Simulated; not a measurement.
# CaZrO3, B3LYP: a self-consistent calculation at fixed positions

Program: an electronic-structure code (development build), plane waves with its own PAW datasets. The cell is strained, with displaced atoms. It was generated, and needn't be a real material.

## Input

Lengths are in Å, energies in eV and positions fractional. Keys for the starting density, mixing and convergence are left out.

```yaml
crystal:
  lattice:
    - [4.026136, -0.020391, -0.050606]
    - [-0.020391, 4.142724, -0.017813]
    - [-0.050606, -0.017813, 4.16797]
  atoms:
    - { symbol: Ca, position: [0.01207, 0.001355, 0.997646] }
    - { symbol: Zr, position: [0.515619, 0.494947, 0.500751] }
    - { symbol: O, position: [0.507666, 0.489596, 0.006557] }
    - { symbol: O, position: [0.983738, 0.486578, 0.494535] }
    - { symbol: O, position: [0.516004, 0.986398, 0.51271] }
kpoints:
  mp_grid: { grid: [3, 3, 3], shift: [0, 0, 0] }
magnetization:
  spin_polarized: false
scf:
  occupations: { method: fermi_dirac }
hamiltonian:
  pseudopotentials: { kind: paw }
  xc: b3lyp
basis:
  ecutwfc: 420
```

## Result

The hybrid ran on the mesh above. Its free energy and density were then corrected to a 5×4×4 mesh, by adding the change that a BLYP run showed between the two meshes.

- Free energy: -7735.5180 eV per cell, -1547.1036 eV per atom (its zero depends on the PAW datasets)
- Valence electrons: 40
- k-points at the start of the run: 14
- Spin: not polarised

Electrons near each atom are the smooth valence density's integral over a sphere (radii in Å: Ca 1.40, Zr 1.40, O 0.95). The spheres may overlap, only waves up to 11 Å⁻¹ are summed, and the values aren't ionic charges.

| Atom | Electrons |
|---|---|
| Ca 1 | 8.21 |
| Zr 2 | 10.71 |
| O 3 | 5.77 |
| O 4 | 5.85 |
| O 5 | 5.78 |

Long-wave Fourier components of the smooth valence density, as the integral over the cell of the density times exp(-iG·r), in electrons:

| h k l | d, Å | Re | Im |
|---|---|---|---|
| 0 0 1 | 4.167 | -6.27 | 0.17 |
| 0 1 0 | 4.142 | -6.25 | -0.66 |
| 1 0 0 | 4.025 | -6.15 | 1.57 |
| 0 1 -1 | 2.951 | 6.74 | -0.94 |
| 1 0 -1 | 2.932 | 6.56 | -1.41 |
| 0 1 1 | 2.925 | 6.56 | 0.59 |
| 1 -1 0 | 2.901 | 6.51 | -0.85 |
| 1 1 0 | 2.872 | 6.49 | -1.52 |
| 1 0 1 | 2.860 | 6.37 | -1.92 |
| 1 -1 -1 | 2.394 | 11.6 | -0.56 |
| 1 1 -1 | 2.392 | 11.5 | 0.89 |
| 1 -1 1 | 2.368 | 11.3 | -1.03 |
| 1 1 1 | 2.339 | 11.2 | 0.38 |
| 0 0 2 | 2.083 | 17.0 | -0.49 |

This state isn't known to be the ground state.
